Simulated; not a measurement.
# Yb2Ag4, a composed functional: a self-consistent calculation at fixed positions

Program: an electronic-structure code (development build), plane waves with its own PAW datasets. The cell matches entry 1509727 of the Crystallography Open Database, at 1.004 times its volume per atom.

## Input

Lengths are in Å, energies in eV and positions fractional. Keys for the starting density, mixing and convergence are left out.

```yaml
crystal:
  lattice:
    - [-2.33480738, 3.61061462, 4.09780476]
    - [2.33480738, -3.61061462, 4.09780476]
    - [2.33480738, 3.61061462, -4.09780476]
  atoms:
    - { symbol: Yb, position: [0.79, 0.54, 0.25] }
    - { symbol: Yb, position: [0.21, 0.46, 0.75] }
    - { symbol: Ag, position: [0.23, 0.17, 0.06] }
    - { symbol: Ag, position: [0.61, 0.17, 0.44] }
    - { symbol: Ag, position: [0.77, 0.83, 0.94] }
    - { symbol: Ag, position: [0.39, 0.83, 0.56] }
kpoints:
  mp_grid: { grid: [4, 5, 5], shift: [0.5, 0.5, 0.0] }
magnetization:
  spin_polarized: false
scf:
  occupations: { method: fermi_dirac }
  lower_state_search: standard
hamiltonian:
  pseudopotentials: { kind: paw }
  xc: { exchange: r2scan, correlation: pbesol }
basis:
  ecutwfc: 500
```

## Result

- Free energy: -58086.0878 eV per cell, -9681.0146 eV per atom (its zero depends on the PAW datasets)
- Energy extrapolated to zero smearing: -58085.9906 eV per cell
- Valence electrons: 124
- k-points at the start of the run: 50
- Spin: not polarised

Electrons near each atom are the smooth valence density's integral over a sphere (radii in Å: Yb 1.40, Ag 1.40). The spheres may overlap, only waves up to 11 Å⁻¹ are summed, and the values aren't ionic charges.

| Atom | Electrons |
|---|---|
| Yb 1 | 21.95 |
| Yb 2 | 21.95 |
| Ag 3 | 18.17 |
| Ag 4 | 18.18 |
| Ag 5 | 18.17 |
| Ag 6 | 18.18 |

Long-wave Fourier components of the smooth valence density, as its integral over the cell times exp(-iG·r), in electrons:

| h k l | d, Å | Re | Im |
|---|---|---|---|
| 0 1 -1 | 5.418 | 11.1 | 0.00 |
| 1 0 0 | 5.418 | -11.1 | 0.00 |
| 1 1 -1 | 4.098 | 1.02 | 0.00 |
| 0 1 0 | 4.057 | -7.73 | 0.00 |
| 1 0 -1 | 4.057 | -7.74 | 0.00 |
| 1 -1 1 | 3.611 | 5.37 | 0.00 |
| 1 1 -2 | 2.833 | 30.3 | 0.00 |
| 0 2 -1 | 2.833 | 30.3 | 0.00 |
| 1 1 0 | 2.833 | -30.3 | 0.00 |
| 2 0 -1 | 2.833 | -30.3 | 0.00 |
| 0 2 -2 | 2.709 | -45.3 | 0.00 |
| 2 0 0 | 2.709 | -45.3 | 0.00 |
| 0 1 -2 | 2.697 | 46.2 | 0.00 |
| 1 0 1 | 2.697 | 46.2 | 0.00 |

This state isn't known to be the ground state.
